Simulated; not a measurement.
# NaGdO2, PBE with spin-orbit coupling: a self-consistent calculation at fixed positions

Program: an electronic-structure code (development build), plane waves with its own PAW datasets. The cell is a crystal's, with a point defect. It was generated, and needn't be a real material.

## Input

Lengths are in Å, energies in eV and positions fractional. Keys for the starting density, mixing and convergence are left out.

```yaml
crystal:
  lattice:
    - [3.236747, 0.074998, 0.070453]
    - [-1.553423, 2.82469, -0.0791]
    - [0.077385, -1.994904, 5.746421]
  atoms:
    - { symbol: Na, position: [0.520122, 0.011898, 0.492059] }
    - { symbol: Gd, position: [0.942376, 0.987536, 0.010012], spin: 7, spin_axis: [0.01272, -0.32793, 0.94462] }
    - { symbol: O, position: [0.312312, 0.54151, 0.786804] }
    - { symbol: O, position: [0.749321, 0.446085, 0.230317] }
kpoints:
  mp_grid: { grid: [6, 7, 3], shift: [0.5, 0.0, 0.0] }
magnetization:
  noncollinear: true
  spin_orbit: true
scf:
  occupations: { method: fermi_dirac }
hamiltonian:
  pseudopotentials: { kind: paw_fr }
  xc: pbe
basis:
  ecutwfc: 420
```

## Result

- Free energy: -11968.5238 eV per cell, -2992.1310 eV per atom (its zero depends on the PAW datasets)
- Energy extrapolated to zero smearing: -11968.5238 eV per cell
- Valence electrons: 39
- k-points at the start of the run: 126
- Spin: spinor wavefunctions
- Total spin moment of the cell: about (0.2, -4.4, 5.3) μB

Electrons near each atom are the smooth valence density's integral over a sphere (radii in Å: Na 1.40, Gd 1.40, O 0.95). The spheres may overlap, only waves up to 11 Å⁻¹ are summed, and the values aren't ionic charges. The spin moments are the program's own, under a smooth weight round each atom that overlaps its neighbours', so an atom can show some of a neighbour's spin and they needn't add up to the total.

| Atom | Electrons | Spin moment (x, y, z), μB |
|---|---|---|
| Na 1 | 8.44 | 0.00, 0.00, 0.00 |
| Gd 2 | 16.32 | 0.17, -4.19, 5.06 |
| O 3 | 5.72 | 0.01, -0.15, 0.18 |
| O 4 | 5.77 | 0.01, -0.20, 0.24 |

Long-wave Fourier components of the smooth valence density, as the integral over the cell of the density times exp(-iG·r), in electrons:

| h k l | d, Å | Re | Im |
|---|---|---|---|
| 0 0 1 | 5.711 | 8.94 | -1.43 |
| 0 0 2 | 2.856 | 8.22 | 0.28 |
| 1 0 0 | 2.843 | 1.17 | 4.70 |
| 0 1 -1 | 2.835 | 4.50 | 2.32 |
| 1 0 -1 | 2.704 | 6.58 | 3.99 |
| 1 -1 0 | 2.701 | 1.92 | 3.17 |
| 0 1 0 | 2.686 | 7.74 | -0.05 |
| 1 -1 1 | 2.667 | 7.52 | 4.41 |
| 0 1 -2 | 2.414 | 21.9 | 1.81 |
| 1 0 1 | 2.411 | 21.0 | 0.24 |
| 1 -1 -1 | 2.265 | 19.9 | 0.80 |
| 1 -1 2 | 2.207 | 0.12 | 1.49 |
| 1 0 -2 | 2.176 | -0.04 | 4.82 |
| 0 1 1 | 2.161 | -1.42 | 0.31 |

This state isn't known to be the ground state.
